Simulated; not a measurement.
# Zr2Br2, a composed functional: a self-consistent calculation at fixed positions

Program: an electronic-structure code (development build), plane waves with its own PAW datasets. The cell is a known structure type with other elements put in, at an estimated volume, with no exact symmetry. It was generated, and needn't be a real material.

## Input

Lengths are in Å, energies in eV and positions fractional. Keys for the starting density, mixing and convergence are left out.

```yaml
crystal:
  lattice:
    - [3.56604724, 0.10673138, 0.11636248]
    - [-1.69059121, 2.88213042, -0.10915113]
    - [-1.44139999, 0.7679275, 9.85887404]
  atoms:
    - { symbol: Zr, position: [0.103338, 0.721244, 0.618963] }
    - { symbol: Zr, position: [0.766991, 0.189192, 0.347986] }
    - { symbol: Br, position: [0.44405, 0.741597, 0.166711] }
    - { symbol: Br, position: [0.692586, 0.423289, 0.84557] }
kpoints:
  mp_grid: { grid: [6, 6, 2], shift: [0.0, 0.0, 0.0] }
magnetization:
  spin_polarized: false
scf:
  occupations: { method: fermi_dirac }
  lower_state_search: "off"
hamiltonian:
  pseudopotentials: { kind: paw }
  xc:
    exchange: { pbe: { weight: 1.0, kappa: 1.135, mu: 0.2144 } }
    correlation: lda
basis:
  ecutwfc: 420
```

## Result

- Free energy: -14107.3528 eV per cell, -3526.8382 eV per atom (its zero depends on the PAW datasets)
- Energy extrapolated to zero smearing: -14107.3200 eV per cell
- Valence electrons: 38
- k-points at the start of the run: 40
- Spin: not polarised

Electrons near each atom are the smooth valence density's integral over a sphere (radii in Å: Zr 1.40, Br 1.40). The spheres may overlap, only waves up to 11 Å⁻¹ are summed, and the values aren't ionic charges.

| Atom | Electrons |
|---|---|
| Zr 1 | 9.86 |
| Zr 2 | 10.12 |
| Br 3 | 6.38 |
| Br 4 | 6.16 |

Long-wave Fourier components of the smooth valence density, as its integral over the cell times exp(-iG·r), in electrons:

| h k l | d, Å | Re | Im |
|---|---|---|---|
| 0 0 1 | 9.914 | -7.70 | -1.75 |
| 0 0 2 | 4.957 | -6.42 | 0.05 |
| 0 0 3 | 3.305 | 3.53 | 4.15 |
| 1 0 0 | 3.123 | 1.60 | 4.36 |
| 1 0 -1 | 3.038 | -9.94 | -4.04 |
| 1 -1 0 | 2.943 | -10.5 | -1.26 |
| 0 1 0 | 2.926 | -1.36 | 1.83 |
| 1 0 1 | 2.924 | -1.59 | 4.24 |
| 1 -1 -1 | 2.923 | -3.92 | -0.66 |
| 0 1 1 | 2.855 | -6.44 | -4.63 |
| 0 1 -1 | 2.760 | 2.65 | 3.62 |
| 1 -1 1 | 2.729 | 13.3 | 2.53 |
| 1 0 -2 | 2.726 | 12.4 | 0.01 |
| 1 -1 -2 | 2.682 | 3.36 | -1.15 |

This state isn't known to be the ground state.
